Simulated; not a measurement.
# Y2Sn2Te8, a composed functional: a self-consistent calculation at fixed positions

Program: an electronic-structure code (development build), plane waves with its own PAW datasets. The cell is disordered. It was generated, and needn't be a real material.

## Input

Lengths are in Å, energies in eV and positions fractional. Keys for the starting density, mixing and convergence are left out.

```yaml
crystal:
  lattice:
    - [7.845509, -0.309566, 0.42543]
    - [-0.138291, 6.868002, 2.397147]
    - [-0.239855, -0.932119, 7.269997]
  atoms:
    - { symbol: "Y", position: [0.603189, 0.920711, 0.776008] }
    - { symbol: "Y", position: [0.008156, 0.396026, 0.303345] }
    - { symbol: Sn, position: [0.859715, 0.017598, 0.117252] }
    - { symbol: Sn, position: [0.976115, 0.348549, 0.784545] }
    - { symbol: Te, position: [0.586794, 0.199269, 0.325023] }
    - { symbol: Te, position: [0.583063, 0.607751, 0.393311] }
    - { symbol: Te, position: [0.334797, 0.289413, 0.625522] }
    - { symbol: Te, position: [0.302095, 0.883416, 0.451722] }
    - { symbol: Te, position: [0.256389, 0.605561, 0.911438] }
    - { symbol: Te, position: [0.604862, 0.424764, 0.88315] }
    - { symbol: Te, position: [0.243469, 0.997521, 0.024571] }
    - { symbol: Te, position: [0.920611, 0.779386, 0.513814] }
kpoints:
  mp_grid: { grid: [3, 3, 3], shift: [0.5, 0.0, 0.5] }
magnetization:
  spin_polarized: false
scf:
  occupations: { method: fermi_dirac }
  lower_state_search: "off"
hamiltonian:
  pseudopotentials: { kind: paw }
  xc: { exchange: { rpw86: 0.75, pbe: 0.25 }, correlation: lyp }
basis:
  ecutwfc: 420
```

## Result

- Free energy: -75984.3659 eV per cell, -6332.0305 eV per atom (its zero depends on the PAW datasets)
- Energy extrapolated to zero smearing: -75984.2071 eV per cell
- Valence electrons: 178
- k-points at the start of the run: 14
- Spin: not polarised

Electrons near each atom are the smooth valence density's integral over a sphere (radii in Å: Y 1.40, Sn 1.40, Te 1.40). The spheres may overlap, only waves up to 11 Å⁻¹ are summed, and the values aren't ionic charges.

| Atom | Electrons |
|---|---|
| Y 1 | 8.68 |
| Y 2 | 8.67 |
| Sn 3 | 12.19 |
| Sn 4 | 12.17 |
| Te 5 | 14.08 |
| Te 6 | 14.02 |
| Te 7 | 14.07 |
| Te 8 | 14.05 |
| Te 9 | 14.05 |
| Te 10 | 14.08 |
| Te 11 | 14.04 |
| Te 12 | 14.06 |

Long-wave Fourier components of the smooth valence density, as its integral over the cell times exp(-iG·r), in electrons:

| h k l | d, Å | Re | Im |
|---|---|---|---|
| 1 0 0 | 7.853 | -13.4 | -7.81 |
| 0 0 1 | 7.170 | -8.39 | 4.62 |
| 0 1 0 | 7.111 | -0.69 | -5.06 |
| 0 1 1 | 5.675 | 6.56 | -30.4 |
| 1 -1 0 | 5.392 | -0.52 | -10.9 |
| 1 0 1 | 5.389 | 20.3 | -5.56 |
| 1 0 -1 | 5.206 | -4.76 | -4.52 |
| 1 1 0 | 5.157 | 10.1 | -0.92 |
| 1 -1 -1 | 4.617 | -1.20 | 12.0 |
| 0 1 -1 | 4.593 | -1.76 | 7.36 |
| 1 1 1 | 4.582 | 19.6 | -16.8 |
| 1 -1 1 | 4.056 | -15.5 | 18.4 |
| 2 0 0 | 3.926 | -1.35 | 1.02 |
| 1 1 -1 | 3.879 | 23.3 | 7.39 |

This state isn't known to be the ground state.
